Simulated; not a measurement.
# Bi4O8Cl2Eu2, PBE: a self-consistent calculation at fixed positions

Program: an electronic-structure code (development build), plane waves with its own PAW datasets. The cell is disordered. It was generated, and needn't be a real material.

## Input

Lengths are in Å, energies in eV and positions fractional. Keys for the starting density, mixing and convergence are left out.

```yaml
crystal:
  lattice:
    - [6.631797, 1.239612, -0.693813]
    - [-0.381269, 6.686764, 0.139861]
    - [0.055709, -1.221039, 6.414975]
  atoms:
    - { symbol: Bi, position: [0.48965, 0.401387, 0.473629] }
    - { symbol: Bi, position: [0.077319, 0.273671, 0.328879] }
    - { symbol: Bi, position: [0.742413, 0.87024, 0.763209] }
    - { symbol: Bi, position: [0.56049, 0.78259, 0.311764] }
    - { symbol: O, position: [0.857747, 0.814012, 0.128519] }
    - { symbol: O, position: [0.846887, 0.435678, 0.590122] }
    - { symbol: O, position: [0.519202, 0.108729, 0.172294] }
    - { symbol: O, position: [0.220045, 0.938247, 0.766586] }
    - { symbol: O, position: [0.34205, 0.168463, 0.929195] }
    - { symbol: O, position: [0.976386, 0.11781, 0.726688] }
    - { symbol: O, position: [0.055004, 0.006807, 0.01439] }
    - { symbol: O, position: [0.451159, 0.842483, 0.946962] }
    - { symbol: Cl, position: [0.156347, 0.864235, 0.296095] }
    - { symbol: Cl, position: [0.949527, 0.672562, 0.445093] }
    - { symbol: Eu, position: [0.161069, 0.565486, 0.886865] }
    - { symbol: Eu, position: [0.694399, 0.368434, 0.966396] }
kpoints:
  mp_grid: { grid: [3, 3, 3], shift: [0.5, 0.0, 0.5] }
magnetization:
  spin_polarized: false
scf:
  occupations: { method: fermi_dirac }
  lower_state_search: "off"
hamiltonian:
  pseudopotentials: { kind: paw }
  xc: pbe
basis:
  ecutwfc: 420
```

## Result

- Free energy: -73783.1308 eV per cell, -4611.4457 eV per atom (its zero depends on the PAW datasets)
- Energy extrapolated to zero smearing: -73782.1703 eV per cell
- Valence electrons: 156
- k-points at the start of the run: 14
- Spin: not polarised

Electrons near each atom are the smooth valence density's integral over a sphere (radii in Å: Bi 1.40, O 0.95, Cl 1.28, Eu 1.40). The spheres may overlap, only waves up to 11 Å⁻¹ are summed, and the values aren't ionic charges.

| Atom | Electrons |
|---|---|
| Bi 1 | 12.79 |
| Bi 2 | 12.71 |
| Bi 3 | 12.65 |
| Bi 4 | 12.76 |
| O 5 | 5.45 |
| O 6 | 5.47 |
| O 7 | 5.36 |
| O 8 | 5.24 |
| O 9 | 5.29 |
| O 10 | 5.34 |
| O 11 | 5.36 |
| O 12 | 5.40 |
| Cl 13 | 6.26 |
| Cl 14 | 6.33 |
| Eu 15 | 14.61 |
| Eu 16 | 14.65 |

Long-wave Fourier components of the smooth valence density, as the integral over the cell of the density times exp(-iG·r), in electrons:

| h k l | d, Å | Re | Im |
|---|---|---|---|
| 1 0 0 | 6.690 | 2.50 | 5.63 |
| 0 1 0 | 6.568 | -0.65 | 3.94 |
| 0 0 1 | 6.402 | 13.1 | 1.30 |
| 0 1 -1 | 4.982 | 12.3 | 2.54 |
| 1 1 0 | 4.957 | -2.98 | -4.11 |
| 1 0 -1 | 4.897 | 2.85 | -10.7 |
| 1 -1 0 | 4.457 | 5.63 | -2.06 |
| 1 0 1 | 4.394 | -3.12 | 5.18 |
| 1 1 -1 | 4.353 | 14.1 | -1.85 |
| 0 1 1 | 4.269 | 10.2 | 0.51 |
| 1 -1 1 | 3.714 | -12.0 | -10.9 |
| 1 -1 -1 | 3.604 | -14.0 | 0.13 |
| 1 1 1 | 3.594 | -4.40 | 12.6 |
| 2 0 0 | 3.345 | 7.90 | -18.6 |

This state isn't known to be the ground state. Spin polarisation was switched off, and a magnetic state may lie much lower.
